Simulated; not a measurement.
# NiLu, PBEsol: a self-consistent calculation at fixed positions

Program: an electronic-structure code (development build), plane waves with its own PAW datasets. The cell is a known structure type with other elements put in, at an estimated volume. It was generated, and needn't be a real material.

## Input

Lengths are in Å, energies in eV and positions fractional. Keys for the starting density, mixing and convergence are left out.

```yaml
crystal:
  lattice:
    - [3.277754, 0.0, 0.0]
    - [0.0, 3.277754, 0.0]
    - [0.0, 0.0, 3.277754]
  atoms:
    - { symbol: Ni, position: [0.5, 0.5, 0.5] }
    - { symbol: Lu, position: [0.0, 0.0, 0.0] }
kpoints:
  mp_grid: { grid: [6, 6, 6], shift: [0.0, 0.0, 0.0] }
magnetization:
  spin_polarized: false
scf:
  occupations: { method: fermi_dirac }
  lower_state_search: "off"
hamiltonian:
  pseudopotentials: { kind: paw }
  xc: pbesol
basis:
  ecutwfc: 420
```

## Result

- Free energy: -20417.3696 eV per cell, -10208.6848 eV per atom (its zero depends on the PAW datasets)
- Energy extrapolated to zero smearing: -20417.3503 eV per cell
- Valence electrons: 43
- k-points at the start of the run: 20
- Spin: not polarised

Electrons near each atom are the smooth valence density's integral over a sphere (radii in Å: Ni 1.38, Lu 1.40). The spheres may overlap, only waves up to 11 Å⁻¹ are summed, and the values aren't ionic charges.

| Atom | Electrons |
|---|---|
| Ni 1 | 17.57 |
| Lu 2 | 23.03 |

Long-wave Fourier components of the smooth valence density, as the integral over the cell of the density times exp(-iG·r), in electrons:

| h k l | d, Å | Re | Im |
|---|---|---|---|
| 0 0 1 | 3.278 | 3.84 | 0.00 |
| 0 1 0 | 3.278 | 3.84 | 0.00 |
| 1 0 0 | 3.278 | 3.84 | 0.00 |
| 0 1 1 | 2.318 | 26.0 | 0.00 |
| 0 1 -1 | 2.318 | 26.0 | 0.00 |
| 1 0 1 | 2.318 | 26.0 | 0.00 |
| 1 0 -1 | 2.318 | 26.0 | 0.00 |
| 1 1 0 | 2.318 | 26.0 | 0.00 |
| 1 -1 0 | 2.318 | 26.0 | 0.00 |
| 1 1 1 | 1.892 | 1.96 | 0.00 |
| 1 1 -1 | 1.892 | 1.96 | 0.00 |
| 1 -1 1 | 1.892 | 1.96 | 0.00 |
| 1 -1 -1 | 1.892 | 1.96 | 0.00 |
| 0 0 2 | 1.639 | 18.5 | 0.00 |

This state isn't known to be the ground state. Spin polarisation was switched off, and a magnetic state may lie much lower.
